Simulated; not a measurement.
# ZnAs2K4, a composed functional +U: a self-consistent calculation at fixed positions

Program: an electronic-structure code (development build), plane waves with its own PAW datasets. The cell is a known structure type with other elements put in, then strained and with its atoms displaced. It was generated, and needn't be a real material.

## Input

Lengths are in Å, energies in eV and positions fractional. Keys for the starting density, mixing and convergence are left out.

```yaml
crystal:
  lattice:
    - [5.796388, -0.01194, -0.004987]
    - [-2.908535, 5.03603, 0.026092]
    - [-0.000766, -3.311513, 8.724941]
  atoms:
    - { symbol: Zn, position: [0.994841, 0.003119, 0.004132] }
    - { symbol: As, position: [0.082011, 0.163329, 0.247796] }
    - { symbol: As, position: [0.91739, 0.822552, 0.744071] }
    - { symbol: K, position: [0.393282, 0.786282, 0.16811] }
    - { symbol: K, position: [0.613634, 0.221146, 0.833015] }
    - { symbol: K, position: [0.196558, 0.41155, 0.629597] }
    - { symbol: K, position: [0.787173, 0.579114, 0.373808] }
kpoints:
  mp_grid: { grid: [4, 4, 2], shift: [0.0, 0.0, 0.0] }
magnetization:
  spin_polarized: false
scf:
  occupations: { method: fermi_dirac }
  lower_state_search: "off"
hamiltonian:
  pseudopotentials: { kind: paw }
  xc: { exchange: r2scan, correlation: pbe }
  hubbard:
    projectors: all-electron-ortho-atomic
    sites: [{ species: As, l: p, u_eff: 7.17 }]
basis:
  ecutwfc: 500
```

## Result

- Free energy: -19221.5776 eV per cell, -2745.9397 eV per atom (its zero depends on the PAW datasets)
- Energy extrapolated to zero smearing: -19221.5776 eV per cell
- Valence electrons: 78
- k-points at the start of the run: 20
- Spin: not polarised

Electrons near each atom are the smooth valence density's integral over a sphere (radii in Å: Zn 1.40, As 1.40, K 1.40). The spheres may overlap, only waves up to 11 Å⁻¹ are summed, and the values aren't ionic charges.

| Atom | Electrons |
|---|---|
| Zn 1 | 11.50 |
| As 2 | 14.40 |
| As 3 | 14.27 |
| K 4 | 7.83 |
| K 5 | 7.83 |
| K 6 | 7.82 |
| K 7 | 7.82 |

Eigenvalues of the Hubbard occupation matrices (for one spin):

- As 2 4p: 0.80 0.90 0.90
- As 3 4p: 0.79 0.90 0.90

Long-wave Fourier components of the smooth valence density, as its integral over the cell times exp(-iG·r), in electrons:

| h k l | d, Å | Re | Im |
|---|---|---|---|
| 0 0 1 | 8.740 | 7.65 | -0.19 |
| 1 -1 0 | 4.947 | 25.3 | -0.38 |
| 0 1 -1 | 4.931 | 26.3 | 0.83 |
| 1 0 0 | 4.927 | 26.5 | 0.80 |
| 0 1 0 | 4.711 | 13.6 | -0.05 |
| 1 -1 1 | 4.688 | 13.8 | -0.11 |
| 1 0 -1 | 4.678 | 13.0 | -0.48 |
| 0 0 2 | 4.370 | -22.9 | -1.77 |
| 1 -1 -1 | 4.003 | -8.45 | 1.78 |
| 1 0 1 | 3.989 | -8.20 | 0.26 |
| 0 1 -2 | 3.972 | -7.74 | 0.92 |
| 0 1 1 | 3.647 | 11.4 | -1.92 |
| 1 -1 2 | 3.619 | 11.6 | -0.24 |
| 1 0 -2 | 3.618 | 11.1 | 2.40 |

This state isn't known to be the ground state.
